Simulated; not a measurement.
# Ag4Pd4Y4, PBE: a self-consistent calculation at fixed positions

Program: an electronic-structure code (development build), plane waves with its own PAW datasets. The cell is a known structure type with other elements put in, at an estimated volume. It was generated, and needn't be a real material.

## Input

Lengths are in Å, energies in eV and positions fractional. Keys for the starting density, mixing and convergence are left out.

```yaml
crystal:
  lattice:
    - [7.063561, 0.0, 0.0]
    - [0.0, 4.16484, 0.0]
    - [0.0, 0.0, 8.179109]
  atoms:
    - { symbol: Ag, position: [0.14035, 0.25, 0.06277] }
    - { symbol: Ag, position: [0.35965, 0.75, 0.56277] }
    - { symbol: Ag, position: [0.64035, 0.25, 0.43723] }
    - { symbol: Ag, position: [0.85965, 0.75, 0.93723] }
    - { symbol: Pd, position: [0.2651, 0.25, 0.37271] }
    - { symbol: Pd, position: [0.2349, 0.75, 0.87271] }
    - { symbol: Pd, position: [0.7651, 0.25, 0.12729] }
    - { symbol: Pd, position: [0.7349, 0.75, 0.62729] }
    - { symbol: "Y", position: [0.033, 0.25, 0.68027] }
    - { symbol: "Y", position: [0.467, 0.75, 0.18027] }
    - { symbol: "Y", position: [0.533, 0.25, 0.81973] }
    - { symbol: "Y", position: [0.967, 0.75, 0.31973] }
kpoints:
  mp_grid: { grid: [3, 4, 3], shift: [0.0, 0.0, 0.5] }
magnetization:
  spin_polarized: false
scf:
  occupations: { method: fermi_dirac }
  lower_state_search: "off"
hamiltonian:
  pseudopotentials: { kind: paw }
  xc: pbe
basis:
  ecutwfc: 420
```

## Result

- Free energy: -73655.3697 eV per cell, -6137.9475 eV per atom (its zero depends on the PAW datasets)
- Energy extrapolated to zero smearing: -73655.2615 eV per cell
- Valence electrons: 192
- k-points at the start of the run: 12
- Spin: not polarised

Electrons near each atom are the smooth valence density's integral over a sphere (radii in Å: Ag 1.40, Pd 1.40, Y 1.40). The spheres may overlap, only waves up to 11 Å⁻¹ are summed, and the values aren't ionic charges.

| Atom | Electrons |
|---|---|
| Ag 1 | 18.23 |
| Ag 2 | 18.23 |
| Ag 3 | 18.23 |
| Ag 4 | 18.23 |
| Pd 5 | 17.44 |
| Pd 6 | 17.44 |
| Pd 7 | 17.44 |
| Pd 8 | 17.44 |
| Y 9 | 8.84 |
| Y 10 | 8.84 |
| Y 11 | 8.84 |
| Y 12 | 8.84 |

Long-wave Fourier components of the smooth valence density, as its integral over the cell times exp(-iG·r), in electrons:

| h k l | d, Å | Re | Im |
|---|---|---|---|
| 1 0 1 | 5.346 | 29.1 | 0.00 |
| 1 0 -1 | 5.346 | 29.1 | 0.00 |
| 0 0 2 | 4.090 | 22.8 | 0.00 |
| 0 1 1 | 3.711 | -37.4 | 0.00 |
| 0 1 -1 | 3.711 | 37.4 | 0.00 |
| 1 0 2 | 3.539 | 17.4 | 0.00 |
| 1 0 -2 | 3.539 | -17.4 | 0.00 |
| 2 0 0 | 3.532 | -39.7 | 0.00 |
| 1 1 1 | 3.285 | -1.69 | 0.00 |
| 1 1 -1 | 3.285 | -1.69 | 0.00 |
| 1 -1 1 | 3.285 | 1.69 | 0.00 |
| 1 -1 -1 | 3.285 | 1.69 | 0.00 |
| 2 0 1 | 3.242 | -5.24 | 0.00 |
| 2 0 -1 | 3.242 | 5.24 | 0.00 |

This state isn't known to be the ground state.
